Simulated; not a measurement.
# NiSi2, a composed functional: a self-consistent calculation at fixed positions

Program: an electronic-structure code (development build), plane waves with its own PAW datasets. The cell is a known structure type with other elements put in, at an estimated volume. It was generated, and needn't be a real material.

## Input

Lengths are in Å, energies in eV and positions fractional. Keys for the starting density, mixing and convergence are left out.

```yaml
crystal:
  lattice:
    - [0.0, 3.129309, 0.0]
    - [3.129309, 0.0, 0.0]
    - [1.564655, 1.564655, -3.843672]
  atoms:
    - { symbol: Ni, position: [0.0, 0.0, 0.0], spin: 2.0 }
    - { symbol: Si, position: [0.333, 0.333, 0.334] }
    - { symbol: Si, position: [0.667, 0.667, 0.666] }
kpoints:
  mp_grid: { grid: [4, 4, 3], shift: [0, 0, 0] }
magnetization:
  spin_polarized: true
scf:
  occupations: { method: fermi_dirac, width: 0.026 }
hamiltonian:
  pseudopotentials: { kind: paw }
  xc:
    exchange: pbe
    correlation: pbe
    exx: { coeff: 0.43, omega: 0.212 }
basis:
  ecutwfc: 420
```

## Result

- Free energy: -7109.1722 eV per cell, -2369.7241 eV per atom (its zero depends on the PAW datasets)
- Energy extrapolated to zero smearing: -7109.1721 eV per cell
- Valence electrons: 26
- k-points at the start of the run: 17
- Spin: collinear
- Total spin moment of the cell: about 0.8 μB

Electrons near each atom are the smooth valence density's integral over a sphere (radii in Å: Ni 1.38, Si 1.40). The spheres may overlap, only waves up to 11 Å⁻¹ are summed, and the values aren't ionic charges. The spin moments are the program's own, from other spheres that don't overlap.

| Atom | Electrons | Spin moment, μB |
|---|---|---|
| Ni 1 | 17.97 | 0.78 |
| Si 2 | 3.57 | 0.04 |
| Si 3 | 3.57 | 0.04 |

Long-wave Fourier components of the smooth valence density, as its integral over the cell times exp(-iG·r), in electrons:

| h k l | d, Å | Re | Im |
|---|---|---|---|
| 0 0 1 | 3.844 | 13.2 | 0.00 |
| 0 1 0 | 2.898 | 12.5 | 0.00 |
| 1 0 0 | 2.898 | 12.5 | 0.00 |
| 0 1 1 | 2.898 | 12.5 | 0.00 |
| 1 0 1 | 2.898 | 12.5 | 0.00 |
| 1 -1 0 | 2.213 | 11.8 | 0.00 |
| 1 1 1 | 2.213 | 11.8 | 0.00 |
| 0 1 2 | 1.983 | 10.4 | 0.00 |
| 1 0 2 | 1.983 | 10.4 | 0.00 |
| 0 1 -1 | 1.983 | 10.4 | 0.00 |
| 1 0 -1 | 1.983 | 10.4 | 0.00 |
| 0 0 2 | 1.922 | 10.3 | 0.00 |
| 1 -1 1 | 1.918 | 10.2 | 0.00 |
| 1 -1 -1 | 1.918 | 10.2 | 0.00 |

This state isn't known to be the ground state.
